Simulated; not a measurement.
# Ni4La6N6B4, PBE: a self-consistent calculation at fixed positions

Program: an electronic-structure code (development build), plane waves with its own PAW datasets. The cell is a slab in vacuum. It was generated, and needn't be a real material.

## Input

Lengths are in Å, energies in eV and positions fractional. Keys for the starting density, mixing and convergence are left out.

```yaml
crystal:
  lattice:
    - [12.206768, 0.0, 0.0]
    - [0.752631, 3.837078, 0.0]
    - [0.0, 0.0, 19.338048]
  atoms:
    - { symbol: Ni, position: [0.527342, 0.198621, 0.028542] }
    - { symbol: Ni, position: [0.662175, 0.093116, 0.203292] }
    - { symbol: Ni, position: [0.589048, 0.725533, 0.123815] }
    - { symbol: Ni, position: [0.745267, 0.587883, 0.277745] }
    - { symbol: La, position: [0.850428, 0.538704, 0.136777] }
    - { symbol: La, position: [0.006716, 0.491396, 0.306676] }
    - { symbol: La, position: [0.266282, 0.36851, 0.016822] }
    - { symbol: La, position: [0.39872, 0.292166, 0.177762] }
    - { symbol: "N", position: [0.782614, 0.112031, 0.053764] }
    - { symbol: "N", position: [0.903346, 0.040428, 0.219556] }
    - { symbol: "N", position: [0.335429, 0.77529, 0.09112] }
    - { symbol: "N", position: [0.482558, 0.755318, 0.261248] }
    - { symbol: "N", position: [0.070517, 0.446162, 0.07145] }
    - { symbol: "N", position: [0.211515, 0.390829, 0.242745] }
    - { symbol: La, position: [0.126268, 0.947298, 0.16403] }
    - { symbol: La, position: [0.257344, 0.880937, 0.323412] }
    - { symbol: B, position: [0.624134, 0.224382, 0.097257] }
    - { symbol: B, position: [0.773889, 0.098968, 0.278932] }
    - { symbol: B, position: [0.473299, 0.737505, 0.058228] }
    - { symbol: B, position: [0.609942, 0.66701, 0.209946] }
kpoints:
  mp_grid: { grid: [2, 5, 1], shift: [0.0, 0.5, 0.0] }
magnetization:
  spin_polarized: false
scf:
  occupations: { method: fermi_dirac }
  lower_state_search: "off"
hamiltonian:
  pseudopotentials: { kind: paw }
  xc: pbe
basis:
  ecutwfc: 420
```

## Result

- Free energy: -63786.1724 eV per cell, -3189.3086 eV per atom (its zero depends on the PAW datasets)
- Energy extrapolated to zero smearing: -63785.9348 eV per cell
- Valence electrons: 180
- k-points at the start of the run: 6
- Spin: not polarised

Electrons near each atom are the smooth valence density's integral over a sphere (radii in Å: Ni 1.38, La 1.40, N 1.02, B 1.15). The spheres may overlap, only waves up to 11 Å⁻¹ are summed, and the values aren't ionic charges.

| Atom | Electrons |
|---|---|
| Ni 1 | 17.84 |
| Ni 2 | 18.14 |
| Ni 3 | 18.61 |
| Ni 4 | 17.91 |
| La 5 | 8.21 |
| La 6 | 8.20 |
| La 7 | 8.26 |
| La 8 | 8.24 |
| N 9 | 4.39 |
| N 10 | 4.62 |
| N 11 | 4.77 |
| N 12 | 4.52 |
| N 13 | 4.49 |
| N 14 | 4.71 |
| La 15 | 8.21 |
| La 16 | 8.23 |
| B 17 | 2.98 |
| B 18 | 2.80 |
| B 19 | 2.84 |
| B 20 | 3.41 |

Long-wave Fourier components of the smooth valence density, as its integral over the cell times exp(-iG·r), in electrons:

| h k l | d, Å | Re | Im |
|---|---|---|---|
| 0 0 1 | 19.338 | 71.3 | -128 |
| 1 0 0 | 11.979 | -31.8 | 21.8 |
| 1 0 1 | 10.183 | -6.96 | 18.9 |
| 1 0 -1 | 10.183 | -55.4 | -8.22 |
| 0 0 2 | 9.669 | -37.5 | -59.1 |
| 1 0 2 | 7.524 | 0.84 | 3.14 |
| 1 0 -2 | 7.524 | -27.8 | -49.5 |
| 0 0 3 | 6.446 | -0.94 | 3.71 |
| 2 0 0 | 5.989 | -10.1 | -25.4 |
| 2 0 1 | 5.721 | -6.12 | 2.68 |
| 2 0 -1 | 5.721 | 32.2 | -29.8 |
| 1 0 3 | 5.676 | -9.39 | -3.26 |
| 1 0 -3 | 5.676 | 17.6 | -28.0 |
| 2 0 2 | 5.092 | 8.23 | -6.02 |

This state isn't known to be the ground state.
